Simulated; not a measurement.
# ZnBr2, a composed functional: a self-consistent calculation at fixed positions

Program: an electronic-structure code (development build), plane waves with its own PAW datasets. The cell is a known structure type with other elements put in, at an estimated volume. It was generated, and needn't be a real material.

## Input

Lengths are in Å, energies in eV and positions fractional. Keys for the starting density, mixing and convergence are left out.

```yaml
crystal:
  lattice:
    - [3.928983, 0.0, 0.0]
    - [-1.964491, 3.402599, 0.0]
    - [-1.964491, 1.1342, 6.164849]
  atoms:
    - { symbol: Zn, position: [0.0, 0.0, 0.0] }
    - { symbol: Br, position: [0.25, 0.75, 0.75] }
    - { symbol: Br, position: [0.75, 0.25, 0.25] }
kpoints:
  mp_grid: { grid: [5, 5, 3], shift: [0.5, 0.5, 0.5] }
magnetization:
  spin_polarized: false
scf:
  occupations: { method: fermi_dirac }
  lower_state_search: "off"
hamiltonian:
  pseudopotentials: { kind: paw }
  xc:
    exchange: { pbe: { weight: 1.0, kappa: 0.973, mu: 0.2599 } }
    correlation: { pbe: { weight: 1.0, beta: 0.0446 } }
basis:
  ecutwfc: 420
```

## Result

- Free energy: -8976.0676 eV per cell, -2992.0225 eV per atom (its zero depends on the PAW datasets)
- Energy extrapolated to zero smearing: -8976.0676 eV per cell
- Valence electrons: 26
- k-points at the start of the run: 24
- Spin: not polarised

Electrons near each atom are the smooth valence density's integral over a sphere (radii in Å: Zn 1.40, Br 1.40). The spheres may overlap, only waves up to 11 Å⁻¹ are summed, and the values aren't ionic charges.

| Atom | Electrons |
|---|---|
| Zn 1 | 10.83 |
| Br 2 | 6.03 |
| Br 3 | 6.03 |

Long-wave Fourier components of the smooth valence density, as its integral over the cell times exp(-iG·r), in electrons:

| h k l | d, Å | Re | Im |
|---|---|---|---|
| 0 0 1 | 6.165 | 10.7 | 0.00 |
| 0 1 0 | 3.346 | 8.80 | 0.00 |
| 1 -1 -1 | 3.346 | 8.80 | 0.00 |
| 1 0 0 | 3.346 | 8.80 | 0.00 |
| 1 -1 0 | 3.193 | 2.24 | 0.00 |
| 0 1 1 | 3.193 | 2.24 | 0.00 |
| 1 0 -1 | 3.193 | 2.24 | 0.00 |
| 0 0 2 | 3.082 | 2.52 | 0.00 |
| 0 1 -1 | 2.740 | 12.7 | 0.00 |
| 1 -1 -2 | 2.740 | 12.7 | 0.00 |
| 1 0 1 | 2.740 | 12.7 | 0.00 |
| 0 1 2 | 2.504 | 7.46 | 0.00 |
| 1 -1 1 | 2.504 | 7.46 | 0.00 |
| 1 0 -2 | 2.504 | 7.46 | 0.00 |

This state isn't known to be the ground state.
